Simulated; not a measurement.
# O8TaRb3, PBE: a self-consistent calculation at fixed positions

Program: an electronic-structure code (development build), plane waves with its own PAW datasets. The cell matches entry 1539332 of the Crystallography Open Database, at 1.023 times its volume per atom.

## Input

Lengths are in Å, energies in eV and positions fractional. Keys for the starting density, mixing and convergence are left out.

```yaml
crystal:
  lattice:
    - [-3.557363, 3.557363, 4.066278]
    - [3.557363, -3.557363, 4.066278]
    - [3.557363, 3.557363, -4.066278]
  atoms:
    - { symbol: O, position: [0.339, 0.339, 0.272] }
    - { symbol: O, position: [0.661, 0.933, 0.0] }
    - { symbol: O, position: [0.067, 0.067, 0.728] }
    - { symbol: O, position: [0.933, 0.661, 0.0] }
    - { symbol: Ta, position: [0.0, 0.0, 0.0] }
    - { symbol: Rb, position: [0.5, 0.5, 0.0] }
    - { symbol: O, position: [0.272, 0.272, 0.428] }
    - { symbol: O, position: [0.728, 0.156, 0.0] }
    - { symbol: O, position: [0.844, 0.844, 0.572] }
    - { symbol: O, position: [0.156, 0.728, 0.0] }
    - { symbol: Rb, position: [0.75, 0.25, 0.5] }
    - { symbol: Rb, position: [0.25, 0.75, 0.5] }
kpoints:
  mp_grid: { grid: [4, 4, 4], shift: [0.0, 0.0, 0.0] }
magnetization:
  spin_polarized: false
scf:
  occupations: { method: fermi_dirac }
  lower_state_search: "off"
hamiltonian:
  pseudopotentials: { kind: paw }
  xc: pbe
basis:
  ecutwfc: 420
```

## Result

- Free energy: -24269.3528 eV per cell, -2022.4461 eV per atom (its zero depends on the PAW datasets)
- Energy extrapolated to zero smearing: -24269.3527 eV per cell
- Valence electrons: 88
- k-points at the start of the run: 13
- Spin: not polarised

Electrons near each atom are the smooth valence density's integral over a sphere (radii in Å: O 0.95, Ta 1.40, Rb 1.40). The spheres may overlap, only waves up to 11 Å⁻¹ are summed, and the values aren't ionic charges.

| Atom | Electrons |
|---|---|
| O 1 | 5.75 |
| O 2 | 5.75 |
| O 3 | 5.75 |
| O 4 | 5.75 |
| Ta 5 | 11.17 |
| Rb 6 | 7.48 |
| O 7 | 5.72 |
| O 8 | 5.72 |
| O 9 | 5.72 |
| O 10 | 5.72 |
| Rb 11 | 7.50 |
| Rb 12 | 7.50 |

Long-wave Fourier components of the smooth valence density, as its integral over the cell times exp(-iG·r), in electrons:

| h k l | d, Å | Re | Im |
|---|---|---|---|
| 0 1 -1 | 5.355 | 11.9 | 0.00 |
| 0 1 0 | 5.355 | 11.9 | 0.00 |
| 1 0 0 | 5.355 | 11.9 | 0.00 |
| 1 0 -1 | 5.355 | 11.9 | 0.00 |
| 0 0 1 | 5.031 | 13.5 | 0.00 |
| 1 -1 0 | 5.031 | 13.5 | 0.00 |
| 1 1 -1 | 4.066 | 0.94 | 0.00 |
| 1 -1 1 | 3.557 | 2.80 | 0.00 |
| 1 -1 -1 | 3.557 | 2.80 | 0.00 |
| 0 2 -1 | 3.162 | 14.2 | -17.0 |
| 1 1 0 | 3.162 | 14.2 | 17.0 |
| 1 1 -2 | 3.162 | 14.2 | 17.0 |
| 2 0 -1 | 3.162 | 14.2 | -17.0 |
| 1 0 1 | 2.963 | -1.44 | 15.0 |

This state isn't known to be the ground state.
